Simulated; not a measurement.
# Ni3Au3As3, PBE: a self-consistent calculation at fixed positions

Program: an electronic-structure code (development build), plane waves with its own PAW datasets. The cell is a known structure type with other elements put in, then strained and with its atoms displaced. It was generated, and needn't be a real material.

## Input

Lengths are in Å, energies in eV and positions fractional. Keys for the starting density, mixing and convergence are left out.

```yaml
crystal:
  lattice:
    - [6.353465, 0.032279, 0.031146]
    - [-3.148778, 5.558164, 0.00567]
    - [0.018651, 0.014689, 3.794204]
  atoms:
    - { symbol: Ni, position: [0.244705, 0.995125, 0.998566] }
    - { symbol: Ni, position: [0.739042, 0.739501, 0.001721] }
    - { symbol: Ni, position: [0.998908, 0.253244, 0.000781] }
    - { symbol: Au, position: [0.582376, 0.005727, 0.494264] }
    - { symbol: Au, position: [0.432149, 0.42814, 0.490888] }
    - { symbol: Au, position: [0.997801, 0.573598, 0.50155] }
    - { symbol: As, position: [0.000108, 0.007527, 0.489955] }
    - { symbol: As, position: [0.331938, 0.667292, 0.993951] }
    - { symbol: As, position: [0.659567, 0.325485, 0.014903] }
kpoints:
  mp_grid: { grid: [3, 3, 5], shift: [0.0, 0.0, 0.0] }
magnetization:
  spin_polarized: false
scf:
  occupations: { method: fermi_dirac }
  lower_state_search: "off"
hamiltonian:
  pseudopotentials: { kind: paw }
  xc: pbe
basis:
  ecutwfc: 420
```

## Result

- Free energy: -71534.7625 eV per cell, -7948.3069 eV per atom (its zero depends on the PAW datasets)
- Energy extrapolated to zero smearing: -71534.7020 eV per cell
- Valence electrons: 156
- k-points at the start of the run: 23
- Spin: not polarised

Electrons near each atom are the smooth valence density's integral over a sphere (radii in Å: Ni 1.38, Au 1.40, As 1.40). The spheres may overlap, only waves up to 11 Å⁻¹ are summed, and the values aren't ionic charges.

| Atom | Electrons |
|---|---|
| Ni 1 | 17.72 |
| Ni 2 | 17.70 |
| Ni 3 | 17.74 |
| Au 4 | 17.94 |
| Au 5 | 17.97 |
| Au 6 | 17.91 |
| As 7 | 14.30 |
| As 8 | 14.31 |
| As 9 | 14.36 |

Long-wave Fourier components of the smooth valence density, as its integral over the cell times exp(-iG·r), in electrons:

| h k l | d, Å | Re | Im |
|---|---|---|---|
| 0 1 0 | 5.574 | 2.62 | -0.85 |
| 1 0 0 | 5.544 | 2.74 | 1.26 |
| 1 -1 0 | 5.496 | 3.19 | 0.26 |
| 0 0 1 | 3.794 | 14.8 | -2.62 |
| 1 1 0 | 3.222 | 4.26 | -8.06 |
| 1 -2 0 | 3.194 | 1.06 | -7.20 |
| 2 -1 0 | 3.176 | 0.11 | 7.67 |
| 1 0 1 | 3.149 | 3.35 | -0.65 |
| 0 1 1 | 3.147 | 0.78 | 0.81 |
| 1 -1 1 | 3.129 | 1.61 | -1.13 |
| 0 1 -1 | 3.125 | 3.81 | 1.19 |
| 1 -1 -1 | 3.115 | 2.99 | 0.73 |
| 1 0 -1 | 3.113 | 0.65 | -2.14 |
| 0 2 0 | 2.787 | 10.3 | -2.71 |

This state isn't known to be the ground state.
